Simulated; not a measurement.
# Be4La2N4, PBE with spin-orbit coupling: a self-consistent calculation at fixed positions

Program: an electronic-structure code (development build), plane waves with its own PAW datasets. The cell is a known structure type with other elements put in, then strained and with its atoms displaced. It was generated, and needn't be a real material.

## Input

Lengths are in Å, energies in eV and positions fractional. Keys for the starting density, mixing and convergence are left out.

```yaml
crystal:
  lattice:
    - [-2.791999, 2.816304, 3.809831]
    - [2.806979, -2.766212, 3.783693]
    - [2.781363, 2.755576, -3.772541]
  atoms:
    - { symbol: Be, position: [0.930375, 0.401498, 0.29402] }
    - { symbol: Be, position: [0.375903, 0.083443, 0.478991] }
    - { symbol: Be, position: [0.082062, 0.589623, 0.720361] }
    - { symbol: Be, position: [0.640239, 0.872735, 0.498063] }
    - { symbol: La, position: [0.210128, 0.269238, 0.011588] }
    - { symbol: La, position: [0.737544, 0.731506, 0.996797] }
    - { symbol: "N", position: [0.327443, 0.823734, 0.187399] }
    - { symbol: "N", position: [0.830332, 0.650722, 0.524158] }
    - { symbol: "N", position: [0.635297, 0.171963, 0.827093] }
    - { symbol: "N", position: [0.159089, 0.362446, 0.53598] }
kpoints:
  mp_grid: { grid: [4, 4, 5], shift: [0.5, 0.5, 0.0] }
magnetization:
  noncollinear: true
  spin_orbit: true
scf:
  occupations: { method: fermi_dirac, width: 0.0684 }
hamiltonian:
  pseudopotentials: { kind: paw_fr }
  xc: pbe
basis:
  ecutwfc: 420
```

## Result

- Free energy: -14424.5123 eV per cell, -1442.4512 eV per atom (its zero depends on the PAW datasets)
- Energy extrapolated to zero smearing: -14424.4839 eV per cell
- Valence electrons: 50
- k-points at the start of the run: 40
- Spin: spinor wavefunctions, with every site's spin moment under 0.01 μB

Electrons near each atom are the smooth valence density's integral over a sphere (radii in Å: Be 1.31, La 1.40, N 1.02). The spheres may overlap, only waves up to 11 Å⁻¹ are summed, and the values aren't ionic charges.

| Atom | Electrons |
|---|---|
| Be 1 | 4.26 |
| Be 2 | 4.46 |
| Be 3 | 5.07 |
| Be 4 | 3.77 |
| La 5 | 8.31 |
| La 6 | 8.27 |
| N 7 | 5.13 |
| N 8 | 5.13 |
| N 9 | 4.98 |
| N 10 | 5.21 |

Long-wave Fourier components of the smooth valence density, as its integral over the cell times exp(-iG·r), in electrons:

| h k l | d, Å | Re | Im |
|---|---|---|---|
| 1 0 0 | 4.521 | 1.25 | -0.24 |
| 0 1 0 | 4.509 | -3.14 | 0.47 |
| 1 0 -1 | 4.492 | 1.59 | -0.22 |
| 0 1 -1 | 4.464 | -1.26 | 0.41 |
| 1 -1 0 | 3.953 | 4.00 | 1.48 |
| 0 0 1 | 3.938 | 4.68 | 0.99 |
| 1 1 -1 | 3.796 | 8.61 | 0.82 |
| 1 -1 -1 | 2.794 | 1.45 | 0.10 |
| 1 -1 1 | 2.786 | 2.72 | 1.10 |
| 1 1 0 | 2.750 | -11.7 | -0.72 |
| 2 0 -1 | 2.747 | -10.6 | -3.35 |
| 0 2 -1 | 2.729 | -12.4 | -0.58 |
| 1 1 -2 | 2.717 | -11.1 | -3.20 |
| 2 -1 0 | 2.379 | 9.51 | 2.18 |

This state isn't known to be the ground state.
